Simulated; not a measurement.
# AgPrN2, r2SCAN: a self-consistent calculation at fixed positions

Program: an electronic-structure code (development build), plane waves with its own PAW datasets. The cell is a known structure type with other elements put in, at an estimated volume. It was generated, and needn't be a real material.

## Input

Lengths are in Å, energies in eV and positions fractional. Keys for the starting density, mixing and convergence are left out.

```yaml
crystal:
  lattice:
    - [3.596386, 0.0, 0.0]
    - [-1.798193, 3.114564, 0.0]
    - [-1.798193, 1.038185, 6.47534]
  atoms:
    - { symbol: Ag, position: [0.0, 0.0, 0.0] }
    - { symbol: Pr, position: [0.5, 0.5, 0.5] }
    - { symbol: "N", position: [0.1091, 0.8909, 0.3273] }
    - { symbol: "N", position: [0.8909, 0.1091, 0.6727] }
kpoints:
  mp_grid: { grid: [6, 6, 3], shift: [0.0, 0.0, 0.0] }
magnetization:
  spin_polarized: false
scf:
  occupations: { method: fermi_dirac }
  lower_state_search: "off"
hamiltonian:
  pseudopotentials: { kind: paw }
  xc: r2scan
basis:
  ecutwfc: 500
```

## Result

- Free energy: -15323.2124 eV per cell, -3830.8031 eV per atom (its zero depends on the PAW datasets)
- Energy extrapolated to zero smearing: -15323.1968 eV per cell
- Valence electrons: 42
- k-points at the start of the run: 34
- Spin: not polarised

Electrons near each atom are the smooth valence density's integral over a sphere (radii in Å: Ag 1.40, Pr 1.40, N 1.02). The spheres may overlap, only waves up to 11 Å⁻¹ are summed, and the values aren't ionic charges.

| Atom | Electrons |
|---|---|
| Ag 1 | 18.03 |
| Pr 2 | 10.55 |
| N 3 | 4.77 |
| N 4 | 4.77 |

Long-wave Fourier components of the smooth valence density, as its integral over the cell times exp(-iG·r), in electrons:

| h k l | d, Å | Re | Im |
|---|---|---|---|
| 0 0 1 | 6.475 | 2.33 | 0.00 |
| 0 0 2 | 3.238 | 15.4 | 0.00 |
| 0 1 0 | 3.075 | 12.6 | 0.00 |
| 1 0 0 | 3.075 | 12.6 | 0.00 |
| 1 -1 -1 | 3.075 | 12.6 | 0.00 |
| 1 0 -1 | 2.966 | 19.2 | 0.00 |
| 1 -1 0 | 2.966 | 19.2 | 0.00 |
| 0 1 1 | 2.966 | 19.2 | 0.00 |
| 0 1 -1 | 2.622 | 10.2 | 0.00 |
| 1 0 1 | 2.622 | 10.2 | 0.00 |
| 1 -1 -2 | 2.622 | 10.2 | 0.00 |
| 0 1 2 | 2.430 | 1.40 | 0.00 |
| 1 0 -2 | 2.430 | 1.40 | 0.00 |
| 1 -1 1 | 2.430 | 1.40 | 0.00 |

This state isn't known to be the ground state.
